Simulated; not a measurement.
# Mn3, PBEsol: a self-consistent calculation at fixed positions

Program: an electronic-structure code (development build), plane waves with its own PAW datasets. The cell is a crystal's, with a point defect. It was generated, and needn't be a real material.

## Input

Lengths are in Å, energies in eV and positions fractional. Keys for the starting density, mixing and convergence are left out.

```yaml
crystal:
  lattice:
    - [0.006783, 3.103355, 3.109047]
    - [4.662708, -1.534299, 1.547321]
    - [1.550526, 1.535517, -1.534972]
  atoms:
    - { symbol: Mn, position: [0.993041, 0.003451, 0.999106] }
    - { symbol: Mn, position: [0.01258, 0.511648, 0.482566] }
    - { symbol: Mn, position: [0.503381, 0.760837, 0.73498] }
kpoints:
  mp_grid: { grid: [4, 4, 7], shift: [0.5, 0.5, 0.0] }
magnetization:
  spin_polarized: false
scf:
  occupations: { method: fermi_dirac }
  lower_state_search: "off"
hamiltonian:
  pseudopotentials: { kind: paw }
  xc: pbesol
basis:
  ecutwfc: 420
```

## Result

- Free energy: -11600.2998 eV per cell, -3866.7666 eV per atom (its zero depends on the PAW datasets)
- Energy extrapolated to zero smearing: -11600.1421 eV per cell
- Valence electrons: 45
- k-points at the start of the run: 56
- Spin: not polarised

Electrons near each atom are the smooth valence density's integral over a sphere (radii in Å: Mn 1.40). The spheres may overlap, only waves up to 11 Å⁻¹ are summed, and the values aren't ionic charges.

| Atom | Electrons |
|---|---|
| Mn 1 | 14.16 |
| Mn 2 | 14.15 |
| Mn 3 | 14.15 |

Long-wave Fourier components of the smooth valence density, as its integral over the cell times exp(-iG·r), in electrons:

| h k l | d, Å | Re | Im |
|---|---|---|---|
| 0 1 0 | 5.061 | 0.91 | 13.6 |
| 1 0 0 | 4.393 | 12.3 | -0.17 |
| 1 1 0 | 3.323 | -0.84 | -8.91 |
| 1 -1 0 | 3.312 | -0.53 | 11.6 |
| 0 0 1 | 2.623 | -0.83 | 8.37 |
| 0 2 0 | 2.530 | 9.03 | -0.47 |
| 0 1 1 | 2.524 | 9.10 | -0.06 |
| 1 0 -1 | 2.253 | 1.10 | 10.1 |
| 1 0 1 | 2.252 | 0.60 | -8.10 |
| 2 0 0 | 2.196 | 24.4 | -0.92 |
| 1 2 0 | 2.196 | 24.2 | -3.10 |
| 1 1 1 | 2.190 | 24.3 | -0.08 |
| 1 -2 0 | 2.189 | 24.4 | 2.20 |
| 1 -1 -1 | 2.187 | 24.2 | -0.83 |

This state isn't known to be the ground state.
